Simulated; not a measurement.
# Zr2Rh2, PBE: a self-consistent calculation at fixed positions

Program: an electronic-structure code (development build), plane waves with its own PAW datasets. The cell is strained, with displaced atoms. It was generated, and needn't be a real material.

## Input

Lengths are in Å, energies in eV and positions fractional. Keys for the starting density, mixing and convergence are left out.

```yaml
crystal:
  lattice:
    - [6.708157, 0.002422, -0.005292]
    - [0.001211, 3.340327, 0.022928]
    - [-0.002646, 0.022928, 3.345113]
  atoms:
    - { symbol: Zr, position: [0.250514, 0.481646, 0.589011] }
    - { symbol: Zr, position: [0.748646, 0.498638, 0.433751] }
    - { symbol: Rh, position: [0.025022, 0.931077, 0.022546] }
    - { symbol: Rh, position: [0.478916, 0.011096, 0.988547] }
kpoints:
  mp_grid: { grid: [3, 5, 5], shift: [0.0, 0.0, 0.5] }
magnetization:
  spin_polarized: false
scf:
  occupations: { method: fermi_dirac }
  lower_state_search: "off"
hamiltonian:
  pseudopotentials: { kind: paw }
  xc: pbe
basis:
  ecutwfc: 420
```

## Result

- Free energy: -21176.0732 eV per cell, -5294.0183 eV per atom (its zero depends on the PAW datasets)
- Energy extrapolated to zero smearing: -21176.0014 eV per cell
- Valence electrons: 58
- k-points at the start of the run: 38
- Spin: not polarised

Electrons near each atom are the smooth valence density's integral over a sphere (radii in Å: Zr 1.40, Rh 1.40). The spheres may overlap, only waves up to 11 Å⁻¹ are summed, and the values aren't ionic charges.

| Atom | Electrons |
|---|---|
| Zr 1 | 10.18 |
| Zr 2 | 9.93 |
| Rh 3 | 16.33 |
| Rh 4 | 16.33 |

Long-wave Fourier components of the smooth valence density, as its integral over the cell times exp(-iG·r), in electrons:

| h k l | d, Å | Re | Im |
|---|---|---|---|
| 1 0 0 | 6.708 | -0.17 | -4.46 |
| 2 0 0 | 3.354 | 9.12 | -0.62 |
| 0 0 1 | 3.345 | 11.5 | 0.07 |
| 0 1 0 | 3.340 | 9.05 | 3.29 |
| 1 0 -1 | 2.995 | -5.41 | -1.17 |
| 1 0 1 | 2.991 | 5.30 | -5.69 |
| 1 1 0 | 2.991 | -0.95 | 2.30 |
| 1 -1 0 | 2.989 | -0.91 | -8.16 |
| 0 1 1 | 2.380 | 24.3 | 2.37 |
| 2 0 -1 | 2.370 | 24.0 | 0.75 |
| 2 1 0 | 2.368 | 25.0 | 3.20 |
| 2 0 1 | 2.367 | 22.8 | -1.39 |
| 2 -1 0 | 2.366 | 22.5 | -3.42 |
| 0 1 -1 | 2.347 | 22.3 | 4.30 |

This state isn't known to be the ground state.
